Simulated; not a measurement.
# O6H6Y2, PBE: a self-consistent calculation at fixed positions

Program: an electronic-structure code (development build), plane waves with its own PAW datasets. The cell is strained, with displaced atoms. It was generated, and needn't be a real material.

## Input

Lengths are in Å, energies in eV and positions fractional. Keys for the starting density, mixing and convergence are left out.

```yaml
crystal:
  lattice:
    - [6.313589, 0.142959, -0.012621]
    - [-3.032989, 5.389962, -0.012661]
    - [-0.007144, -0.0124, 3.583611]
  atoms:
    - { symbol: O, position: [0.401469, 0.313173, 0.251182] }
    - { symbol: O, position: [0.093063, 0.402809, 0.73233] }
    - { symbol: O, position: [0.702447, 0.087468, 0.237351] }
    - { symbol: O, position: [0.61307, 0.690946, 0.783177] }
    - { symbol: O, position: [0.926138, 0.596712, 0.223381] }
    - { symbol: O, position: [0.331601, 0.924073, 0.743451] }
    - { symbol: H, position: [0.266436, 0.157784, 0.240589] }
    - { symbol: H, position: [0.125536, 0.270589, 0.78571] }
    - { symbol: H, position: [0.839362, 0.11915, 0.260417] }
    - { symbol: H, position: [0.741795, 0.872963, 0.780964] }
    - { symbol: H, position: [0.871461, 0.736598, 0.268209] }
    - { symbol: H, position: [0.152972, 0.903521, 0.741953] }
    - { symbol: "Y", position: [0.319807, 0.655438, 0.243063] }
    - { symbol: "Y", position: [0.646144, 0.317239, 0.754051] }
kpoints:
  mp_grid: { grid: [3, 4, 5], shift: [0.0, 0.5, 0.5] }
magnetization:
  spin_polarized: false
scf:
  occupations: { method: fermi_dirac }
  lower_state_search: "off"
hamiltonian:
  pseudopotentials: { kind: paw }
  xc: pbe
basis:
  ecutwfc: 420
```

## Result

- Free energy: -11207.3923 eV per cell, -800.5280 eV per atom (its zero depends on the PAW datasets)
- Energy extrapolated to zero smearing: -11207.3923 eV per cell
- Valence electrons: 64
- k-points at the start of the run: 30
- Spin: not polarised

Electrons near each atom are the smooth valence density's integral over a sphere (radii in Å: O 0.95, H 0.66, Y 1.40). The spheres may overlap, only waves up to 11 Å⁻¹ are summed, and the values aren't ionic charges.

| Atom | Electrons |
|---|---|
| O 1 | 5.92 |
| O 2 | 5.88 |
| O 3 | 6.04 |
| O 4 | 5.79 |
| O 5 | 5.75 |
| O 6 | 5.79 |
| H 7 | 1.15 |
| H 8 | 1.11 |
| H 9 | 1.65 |
| H 10 | 0.91 |
| H 11 | 0.81 |
| H 12 | 0.83 |
| Y 13 | 8.85 |
| Y 14 | 8.85 |

Long-wave Fourier components of the smooth valence density, as its integral over the cell times exp(-iG·r), in electrons:

| h k l | d, Å | Re | Im |
|---|---|---|---|
| 1 0 0 | 5.572 | -10.5 | -0.52 |
| 0 1 0 | 5.457 | -9.83 | -1.15 |
| 1 -1 0 | 5.358 | -10.2 | 0.56 |
| 0 0 1 | 3.583 | 2.05 | -0.13 |
| 1 1 0 | 3.215 | -0.78 | 2.91 |
| 2 -1 0 | 3.154 | -0.47 | 2.30 |
| 1 -2 0 | 3.092 | 0.64 | -0.34 |
| 1 0 -1 | 3.023 | 0.46 | 3.31 |
| 0 1 -1 | 3.005 | -1.60 | 0.26 |
| 1 0 1 | 3.005 | -1.68 | -0.04 |
| 0 1 1 | 2.986 | 0.47 | 2.41 |
| 1 -1 1 | 2.979 | 1.98 | 0.30 |
| 1 -1 -1 | 2.978 | -1.07 | -0.47 |
| 2 0 0 | 2.786 | -5.41 | -0.35 |

This state isn't known to be the ground state.
